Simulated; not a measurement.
# CeH2, r2SCAN: a self-consistent calculation at fixed positions

Program: an electronic-structure code (development build), plane waves with its own PAW datasets. The cell is a known structure type with other elements put in, at an estimated volume. It was generated, and needn't be a real material.

## Input

Lengths are in Å, energies in eV and positions fractional. Keys for the starting density, mixing and convergence are left out.

```yaml
crystal:
  lattice:
    - [0.0, 2.808586, 2.808586]
    - [2.808586, 0.0, 2.808586]
    - [2.808586, 2.808586, 0.0]
  atoms:
    - { symbol: Ce, position: [0.0, 0.0, 0.0] }
    - { symbol: H, position: [0.25, 0.25, 0.25] }
    - { symbol: H, position: [0.75, 0.75, 0.75] }
kpoints:
  mp_grid: { grid: [6, 6, 6], shift: [0.0, 0.0, 0.0] }
magnetization:
  spin_polarized: false
scf:
  occupations: { method: gaussian, width: 0.0886 }
  lower_state_search: standard
hamiltonian:
  pseudopotentials: { kind: paw }
  xc: r2scan
basis:
  ecutwfc: 500
```

## Result

- Free energy: -6623.2313 eV per cell, -2207.7438 eV per atom (its zero depends on the PAW datasets)
- Energy extrapolated to zero smearing: -6623.2232 eV per cell
- Valence electrons: 14
- k-points at the start of the run: 16
- Spin: not polarised

Electrons near each atom are the smooth valence density's integral over a sphere (radii in Å: Ce 1.40, H 0.66). The spheres may overlap, only waves up to 11 Å⁻¹ are summed, and the values aren't ionic charges.

| Atom | Electrons |
|---|---|
| Ce 1 | 9.19 |
| H 2 | 0.67 |
| H 3 | 0.67 |

Long-wave Fourier components of the smooth valence density, as its integral over the cell times exp(-iG·r), in electrons:

| h k l | d, Å | Re | Im |
|---|---|---|---|
| 0 0 1 | 3.243 | 5.04 | 0.00 |
| 0 1 0 | 3.243 | 5.04 | 0.00 |
| 1 0 0 | 3.243 | 5.04 | 0.00 |
| 1 1 1 | 3.243 | 5.04 | 0.00 |
| 0 1 1 | 2.809 | 2.64 | 0.00 |
| 1 0 1 | 2.809 | 2.64 | 0.00 |
| 1 1 0 | 2.809 | 2.64 | 0.00 |
| 0 1 -1 | 1.986 | 2.47 | 0.00 |
| 1 0 -1 | 1.986 | 2.47 | 0.00 |
| 1 1 2 | 1.986 | 2.47 | 0.00 |
| 1 2 1 | 1.986 | 2.47 | 0.00 |
| 1 -1 0 | 1.986 | 2.47 | 0.00 |
| 2 1 1 | 1.986 | 2.47 | 0.00 |
| 0 1 2 | 1.694 | 0.47 | 0.00 |

This state isn't known to be the ground state.
